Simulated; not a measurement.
# O6La2V2, PBE: a self-consistent calculation at fixed positions

Program: an electronic-structure code (development build), plane waves with its own PAW datasets. The cell is strained, with displaced atoms. It was generated, and needn't be a real material.

## Input

Lengths are in Å, energies in eV and positions fractional. Keys for the starting density, mixing and convergence are left out.

```yaml
crystal:
  lattice:
    - [7.820828, -0.046194, -0.045711]
    - [-0.023097, 3.88913, -0.004775]
    - [-0.022856, -0.004775, 3.918492]
  atoms:
    - { symbol: O, position: [0.263227, 0.476321, 0.98997] }
    - { symbol: O, position: [0.749391, 0.515694, 0.019602] }
    - { symbol: O, position: [0.002625, 0.510888, 0.49516] }
    - { symbol: O, position: [0.497631, 0.492435, 0.489379] }
    - { symbol: O, position: [0.253598, 0.000131, 0.503601] }
    - { symbol: O, position: [0.740235, 0.98537, 0.50446] }
    - { symbol: La, position: [0.007054, 0.014628, 0.992069] }
    - { symbol: La, position: [0.494166, 0.006259, 0.009946] }
    - { symbol: V, position: [0.251925, 0.501469, 0.497875] }
    - { symbol: V, position: [0.746375, 0.487529, 0.483033] }
kpoints:
  mp_grid: { grid: [3, 5, 5], shift: [0.0, 0.0, 0.0] }
magnetization:
  spin_polarized: false
scf:
  occupations: { method: fermi_dirac }
  lower_state_search: "off"
hamiltonian:
  pseudopotentials: { kind: paw }
  xc: pbe
basis:
  ecutwfc: 420
```

## Result

- Free energy: -21743.0543 eV per cell, -2174.3054 eV per atom (its zero depends on the PAW datasets)
- Energy extrapolated to zero smearing: -21742.9743 eV per cell
- Valence electrons: 84
- k-points at the start of the run: 38
- Spin: not polarised

Electrons near each atom are the smooth valence density's integral over a sphere (radii in Å: O 0.95, La 1.40, V 1.40). The spheres may overlap, only waves up to 11 Å⁻¹ are summed, and the values aren't ionic charges.

| Atom | Electrons |
|---|---|
| O 1 | 5.74 |
| O 2 | 5.73 |
| O 3 | 5.71 |
| O 4 | 5.74 |
| O 5 | 5.74 |
| O 6 | 5.72 |
| La 7 | 8.14 |
| La 8 | 8.16 |
| V 9 | 13.44 |
| V 10 | 13.42 |

Long-wave Fourier components of the smooth valence density, as its integral over the cell times exp(-iG·r), in electrons:

| h k l | d, Å | Re | Im |
|---|---|---|---|
| 1 0 0 | 7.820 | -1.42 | -0.91 |
| 0 0 1 | 3.918 | -18.1 | -1.79 |
| 2 0 0 | 3.910 | -18.0 | 0.10 |
| 0 1 0 | 3.889 | -18.0 | -1.13 |
| 1 0 -1 | 3.520 | -1.45 | -0.95 |
| 1 -1 0 | 3.499 | 1.20 | -0.63 |
| 1 0 1 | 3.487 | 2.01 | 0.55 |
| 1 1 0 | 3.466 | -0.58 | 0.06 |
| 2 0 -1 | 2.784 | 14.2 | 0.61 |
| 2 -1 0 | 2.774 | 13.8 | -0.86 |
| 0 1 -1 | 2.764 | 14.0 | -2.40 |
| 0 1 1 | 2.757 | 14.0 | 1.16 |
| 2 0 1 | 2.752 | 13.9 | 1.65 |
| 2 1 0 | 2.741 | 13.8 | -0.87 |

This state isn't known to be the ground state.
